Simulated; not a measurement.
# Tb4In2Sb4, r2SCAN: a self-consistent calculation at fixed positions

Program: an electronic-structure code (development build), plane waves with its own PAW datasets. The cell is disordered. It was generated, and needn't be a real material.

## Input

Lengths are in Å, energies in eV and positions fractional. Keys for the starting density, mixing and convergence are left out.

```yaml
crystal:
  lattice:
    - [7.182577, -0.479413, 1.074358]
    - [0.781824, 6.346144, -0.624746]
    - [0.867968, -0.825544, 6.374723]
  atoms:
    - { symbol: Tb, position: [0.387126, 0.341017, 0.452489] }
    - { symbol: Tb, position: [0.189895, 0.509175, 0.083535] }
    - { symbol: Tb, position: [0.750068, 0.797112, 0.110608] }
    - { symbol: Tb, position: [0.64822, 0.30138, 0.879155] }
    - { symbol: In, position: [0.742376, 0.784092, 0.629974] }
    - { symbol: In, position: [0.790669, 0.411523, 0.299533] }
    - { symbol: Sb, position: [0.002731, 0.19318, 0.477616] }
    - { symbol: Sb, position: [0.384235, 0.986246, 0.704309] }
    - { symbol: Sb, position: [0.01406, 0.107014, 0.936212] }
    - { symbol: Sb, position: [0.315397, 0.950243, 0.135005] }
kpoints:
  mp_grid: { grid: [3, 3, 3], shift: [0.5, 0.0, 0.5] }
magnetization:
  spin_polarized: false
scf:
  occupations: { method: fermi_dirac }
  lower_state_search: standard
hamiltonian:
  pseudopotentials: { kind: paw }
  xc: r2scan
basis:
  ecutwfc: 500
```

## Result

- Free energy: -77025.8834 eV per cell, -7702.5883 eV per atom (its zero depends on the PAW datasets)
- Energy extrapolated to zero smearing: -77025.5429 eV per cell
- Valence electrons: 162
- k-points at the start of the run: 14
- Spin: not polarised

Electrons near each atom are the smooth valence density's integral over a sphere (radii in Å: Tb 1.40, In 1.40, Sb 1.40). The spheres may overlap, only waves up to 11 Å⁻¹ are summed, and the values aren't ionic charges.

| Atom | Electrons |
|---|---|
| Tb 1 | 16.89 |
| Tb 2 | 16.89 |
| Tb 3 | 16.83 |
| Tb 4 | 16.88 |
| In 5 | 11.55 |
| In 6 | 11.83 |
| Sb 7 | 13.27 |
| Sb 8 | 13.33 |
| Sb 9 | 13.36 |
| Sb 10 | 13.27 |

Long-wave Fourier components of the smooth valence density, as its integral over the cell times exp(-iG·r), in electrons:

| h k l | d, Å | Re | Im |
|---|---|---|---|
| 1 0 0 | 6.936 | -3.03 | 4.04 |
| 0 1 0 | 6.253 | 7.11 | -23.0 |
| 0 0 1 | 6.055 | 15.9 | -8.84 |
| 1 0 1 | 5.443 | 0.40 | -8.98 |
| 0 1 -1 | 4.945 | -2.04 | -5.08 |
| 1 1 0 | 4.910 | -10.9 | -9.72 |
| 1 -1 0 | 4.418 | 12.9 | -1.48 |
| 1 -1 1 | 4.375 | -8.89 | 0.04 |
| 1 0 -1 | 4.004 | 13.1 | 11.3 |
| 0 1 1 | 3.928 | 9.81 | 31.4 |
| 1 1 1 | 3.881 | 9.49 | 11.7 |
| 1 1 -1 | 3.750 | 6.14 | -2.56 |
| 2 0 1 | 3.497 | -11.1 | -9.30 |
| 2 0 0 | 3.468 | -25.5 | 10.2 |

This state isn't known to be the ground state.
